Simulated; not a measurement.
# O8Zn2Eu2, PBE +U: a self-consistent calculation at fixed positions

Program: an electronic-structure code (development build), plane waves with its own PAW datasets. The cell is a known structure type with other elements put in, at an estimated volume. It was generated, and needn't be a real material.

## Input

Lengths are in Å, energies in eV and positions fractional. Keys for the starting density, mixing and convergence are left out.

```yaml
crystal:
  lattice:
    - [0.0, 5.212243, 0.0]
    - [5.212243, 0.0, 0.0]
    - [2.606121, 2.606121, -5.576277]
  atoms:
    - { symbol: O, position: [0.227, 0.322, 0.836] }
    - { symbol: O, position: [0.072, 0.187, 0.336] }
    - { symbol: O, position: [0.937, 0.842, 0.836] }
    - { symbol: O, position: [0.592, 0.477, 0.336] }
    - { symbol: O, position: [0.523, 0.928, 0.664] }
    - { symbol: O, position: [0.678, 0.063, 0.164] }
    - { symbol: O, position: [0.813, 0.408, 0.664] }
    - { symbol: O, position: [0.158, 0.773, 0.164] }
    - { symbol: Zn, position: [0.0, 0.0, 0.0] }
    - { symbol: Zn, position: [0.75, 0.25, 0.5] }
    - { symbol: Eu, position: [0.5, 0.5, 0.0] }
    - { symbol: Eu, position: [0.25, 0.75, 0.5] }
kpoints:
  mp_grid: { grid: [4, 4, 3], shift: [0.0, 0.0, 0.5] }
magnetization:
  spin_polarized: false
scf:
  occupations: { method: fermi_dirac }
hamiltonian:
  pseudopotentials: { kind: paw }
  xc: pbe
  hubbard:
    projectors: all-electron-ortho-atomic
    sites: [{ species: Eu, l: f, u_eff: 4.44 }]
basis:
  ecutwfc: 420
```

## Result

- Free energy: -28687.7371 eV per cell, -2390.6448 eV per atom (its zero depends on the PAW datasets)
- Energy extrapolated to zero smearing: -28687.4630 eV per cell
- Valence electrons: 106
- k-points at the start of the run: 26 (the crystal's symmetry wasn't imposed)
- Spin: not polarised

Electrons near each atom are the smooth valence density's integral over a sphere (radii in Å: O 0.95, Zn 1.40, Eu 1.40). The spheres may overlap, only waves up to 11 Å⁻¹ are summed, and the values aren't ionic charges.

| Atom | Electrons |
|---|---|
| O 1 | 5.60 |
| O 2 | 5.60 |
| O 3 | 5.60 |
| O 4 | 5.60 |
| O 5 | 5.60 |
| O 6 | 5.60 |
| O 7 | 5.60 |
| O 8 | 5.60 |
| Zn 9 | 13.85 |
| Zn 10 | 13.85 |
| Eu 11 | 14.60 |
| Eu 12 | 14.60 |

Eigenvalues of the Hubbard occupation matrices (for one spin):

- Eu 11 4f: 0.01 0.01 0.02 0.04 0.99 0.99 0.99
- Eu 12 4f: 0.01 0.01 0.02 0.04 0.99 0.99 0.99

Long-wave Fourier components of the smooth valence density, as its integral over the cell times exp(-iG·r), in electrons:

| h k l | d, Å | Re | Im |
|---|---|---|---|
| 0 1 0 | 4.722 | 0.57 | -0.57 |
| 1 0 0 | 4.722 | 0.57 | 0.57 |
| 0 1 1 | 4.722 | 0.57 | 0.57 |
| 1 0 1 | 4.722 | 0.57 | -0.57 |
| 1 1 0 | 3.075 | 36.9 | 0.00 |
| 1 -1 1 | 3.075 | 36.9 | 0.00 |
| 1 -1 -1 | 3.075 | 36.9 | 0.00 |
| 1 1 2 | 3.075 | 36.9 | 0.00 |
| 0 1 -1 | 3.027 | 3.78 | 3.78 |
| 1 0 -1 | 3.027 | 3.79 | -3.79 |
| 0 1 2 | 3.027 | 3.78 | -3.78 |
| 1 0 2 | 3.027 | 3.79 | 3.79 |
| 0 0 2 | 2.788 | 17.6 | 0.00 |
| 0 2 1 | 2.606 | 12.0 | 0.00 |

This state isn't known to be the ground state.
